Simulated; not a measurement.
# Ge4Ru4Tb4, a composed functional: a self-consistent calculation at fixed positions

Program: an electronic-structure code (development build), plane waves with its own PAW datasets. The cell is a slab in vacuum. It was generated, and needn't be a real material.

## Input

Lengths are in Å, energies in eV and positions fractional. Keys for the starting density, mixing and convergence are left out.

```yaml
crystal:
  lattice:
    - [7.135348, 0.0, 0.0]
    - [0.124953, 8.799816, 0.0]
    - [0.0, 0.0, 14.713967]
  atoms:
    - { symbol: Ge, position: [0.824607, 0.436402, 0.134238] }
    - { symbol: Ge, position: [0.655486, 0.928001, 0.135994] }
    - { symbol: Ge, position: [0.319541, 0.692006, 0.229505] }
    - { symbol: Ge, position: [0.155432, 0.196665, 0.230007] }
    - { symbol: Ru, position: [0.215318, 0.473028, 0.149289] }
    - { symbol: Ru, position: [0.281813, 0.974379, 0.144057] }
    - { symbol: Ru, position: [0.70763, 0.666174, 0.223649] }
    - { symbol: Ru, position: [0.769385, 0.165395, 0.216262] }
    - { symbol: Tb, position: [0.993972, 0.161136, 0.034683] }
    - { symbol: Tb, position: [0.506702, 0.653426, 0.036174] }
    - { symbol: Tb, position: [0.497058, 0.23705, 0.068299] }
    - { symbol: Tb, position: [0.99827, 0.737297, 0.064483] }
kpoints:
  mp_grid: { grid: [3, 2, 1], shift: [0.5, 0.5, 0.0] }
magnetization:
  spin_polarized: false
scf:
  occupations: { method: fermi_dirac }
  lower_state_search: "off"
hamiltonian:
  pseudopotentials: { kind: paw }
  xc: { exchange: rpbe, correlation: pbe }
basis:
  ecutwfc: 420
```

## Result

- Free energy: -80540.8081 eV per cell, -6711.7340 eV per atom (its zero depends on the PAW datasets)
- Energy extrapolated to zero smearing: -80538.9723 eV per cell
- Valence electrons: 196
- k-points at the start of the run: 3
- Spin: not polarised

Electrons near each atom are the smooth valence density's integral over a sphere (radii in Å: Ge 1.40, Ru 1.40, Tb 1.40). The spheres may overlap, only waves up to 11 Å⁻¹ are summed, and the values aren't ionic charges.

| Atom | Electrons |
|---|---|
| Ge 1 | 12.87 |
| Ge 2 | 12.90 |
| Ge 3 | 12.80 |
| Ge 4 | 12.73 |
| Ru 5 | 14.96 |
| Ru 6 | 14.94 |
| Ru 7 | 14.86 |
| Ru 8 | 14.87 |
| Tb 9 | 16.86 |
| Tb 10 | 16.85 |
| Tb 11 | 16.87 |
| Tb 12 | 16.84 |

Long-wave Fourier components of the smooth valence density, as the integral over the cell of the density times exp(-iG·r), in electrons:

| h k l | d, Å | Re | Im |
|---|---|---|---|
| 0 0 1 | 14.714 | 116 | -127 |
| 0 1 0 | 8.800 | -1.25 | -0.06 |
| 0 1 1 | 7.552 | -0.23 | 0.46 |
| 0 1 -1 | 7.552 | -0.27 | -1.46 |
| 0 0 2 | 7.357 | -9.56 | -112 |
| 1 0 0 | 7.135 | -1.44 | 0.88 |
| 1 0 1 | 6.420 | -0.76 | 2.85 |
| 1 0 -1 | 6.420 | -0.54 | -0.36 |
| 0 1 2 | 5.644 | -0.33 | -0.32 |
| 0 1 -2 | 5.644 | 1.55 | -0.17 |
| 1 1 0 | 5.581 | 5.00 | -17.1 |
| 1 -1 0 | 5.504 | 4.38 | 16.6 |
| 1 1 1 | 5.218 | -8.07 | -1.06 |
| 1 1 -1 | 5.218 | 17.7 | -6.69 |

This state isn't known to be the ground state. Spin polarisation was switched off, and a magnetic state may lie much lower.
